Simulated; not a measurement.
# Ho2Sn2, PBE: a self-consistent calculation at fixed positions

Program: an electronic-structure code (development build), plane waves with its own PAW datasets. The cell is a known structure type with other elements put in, then strained and with its atoms displaced. It was generated, and needn't be a real material.

## Input

Lengths are in Å, energies in eV and positions fractional. Keys for the starting density, mixing and convergence are left out.

```yaml
crystal:
  lattice:
    - [4.520242, -0.082345, -0.030241]
    - [2.364573, -5.905662, 0.113605]
    - [0.028472, 0.095543, -4.016596]
  atoms:
    - { symbol: Ho, position: [0.36403, 0.280502, 0.725793] }
    - { symbol: Ho, position: [0.633925, 0.718429, 0.251348] }
    - { symbol: Sn, position: [0.06394, 0.865921, 0.743088] }
    - { symbol: Sn, position: [0.928417, 0.140924, 0.242091] }
kpoints:
  mp_grid: { grid: [4, 3, 5], shift: [0.0, 0.5, 0.5] }
magnetization:
  spin_polarized: false
scf:
  occupations: { method: fermi_dirac }
  lower_state_search: "off"
hamiltonian:
  pseudopotentials: { kind: paw }
  xc: pbe
basis:
  ecutwfc: 420
```

## Result

- Free energy: -34684.0776 eV per cell, -8671.0194 eV per atom (its zero depends on the PAW datasets)
- Energy extrapolated to zero smearing: -34683.3711 eV per cell
- Valence electrons: 70
- k-points at the start of the run: 31
- Spin: not polarised

Electrons near each atom are the smooth valence density's integral over a sphere (radii in Å: Ho 1.40, Sn 1.40). The spheres may overlap, only waves up to 11 Å⁻¹ are summed, and the values aren't ionic charges.

| Atom | Electrons |
|---|---|
| Ho 1 | 18.96 |
| Ho 2 | 18.95 |
| Sn 3 | 12.62 |
| Sn 4 | 12.63 |

Long-wave Fourier components of the smooth valence density, as its integral over the cell times exp(-iG·r), in electrons:

| h k l | d, Å | Re | Im |
|---|---|---|---|
| 0 1 0 | 5.857 | 8.41 | -0.36 |
| 1 1 0 | 4.268 | -1.08 | -0.15 |
| 1 0 0 | 4.164 | -2.82 | 0.31 |
| 0 0 1 | 4.013 | -2.52 | -0.18 |
| 0 1 -1 | 3.384 | -14.3 | 0.98 |
| 0 1 1 | 3.242 | 14.9 | 1.80 |
| 1 2 0 | 3.009 | 28.7 | 0.24 |
| 1 0 1 | 2.934 | 28.0 | 2.14 |
| 0 2 0 | 2.928 | -27.4 | -0.06 |
| 1 1 -1 | 2.927 | 29.2 | -1.69 |
| 1 1 1 | 2.920 | -26.5 | -1.94 |
| 1 -1 0 | 2.902 | 27.3 | 0.27 |
| 1 0 -1 | 2.847 | -24.5 | 1.33 |
| 1 2 -1 | 2.438 | 21.3 | -1.33 |

This state isn't known to be the ground state.
